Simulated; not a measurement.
# YbSe, a composed functional: a self-consistent calculation at fixed positions

Program: an electronic-structure code (development build), plane waves with its own PAW datasets. The cell is a known structure type with other elements put in, then strained and with its atoms displaced. It was generated, and needn't be a real material.

## Input

Lengths are in Å, energies in eV and positions fractional. Keys for the starting density, mixing and convergence are left out.

```yaml
crystal:
  lattice:
    - [0.034067, 2.923691, 3.056401]
    - [2.864902, 0.046362, 3.044107]
    - [2.817302, 2.863796, 0.093962]
  atoms:
    - { symbol: Yb, position: [0.975525, 0.003361, 0.994965], spin: 1.0 }
    - { symbol: Se, position: [0.534899, 0.476732, 0.501213] }
kpoints:
  mp_grid: { grid: [3, 3, 3], shift: [0, 0, 0] }
magnetization:
  spin_polarized: true
scf:
  occupations: { method: fermi_dirac, width: 0.0704 }
hamiltonian:
  pseudopotentials: { kind: paw }
  xc:
    exchange: pbe
    correlation: pbe
    exx: { coeff: 0.156, omega: 0.183 }
basis:
  ecutwfc: 420
```

## Result

The hybrid ran on the mesh above. Its free energy and density were then corrected to a 5×5×6 mesh, by adding the change that a PBE run showed between the two meshes.

- Free energy: -19268.1244 eV per cell, -9634.0622 eV per atom (its zero depends on the PAW datasets)
- Valence electrons: 40
- k-points at the start of the run: 14
- Spin: collinear, with every site's spin moment under 0.01 μB

Electrons near each atom are the smooth valence density's integral over a sphere (radii in Å: Yb 1.40, Se 1.40). The spheres may overlap, only waves up to 11 Å⁻¹ are summed, and the values aren't ionic charges.

| Atom | Electrons |
|---|---|
| Yb 1 | 22.18 |
| Se 2 | 15.24 |

Long-wave Fourier components of the smooth valence density, as its integral over the cell times exp(-iG·r), in electrons:

| h k l | d, Å | Re | Im |
|---|---|---|---|
| 1 1 1 | 3.409 | 5.66 | 3.87 |
| 1 0 0 | 3.357 | 5.92 | 5.28 |
| 0 1 0 | 3.341 | 5.95 | -2.09 |
| 0 0 1 | 3.268 | 5.80 | 0.64 |
| 1 1 0 | 3.001 | 27.4 | 1.39 |
| 1 0 1 | 2.869 | 26.2 | 0.56 |
| 0 1 1 | 2.823 | 26.4 | 1.62 |
| 2 1 1 | 2.112 | 19.9 | 1.55 |
| 1 2 1 | 2.086 | 20.5 | 2.32 |
| 0 1 -1 | 2.037 | 20.0 | 0.57 |
| 1 0 -1 | 2.028 | 19.8 | -0.16 |
| 1 -1 0 | 2.018 | 19.2 | -0.69 |
| 1 1 2 | 2.007 | 19.5 | 1.66 |
| 2 2 1 | 1.824 | 3.43 | 4.24 |

This state isn't known to be the ground state.
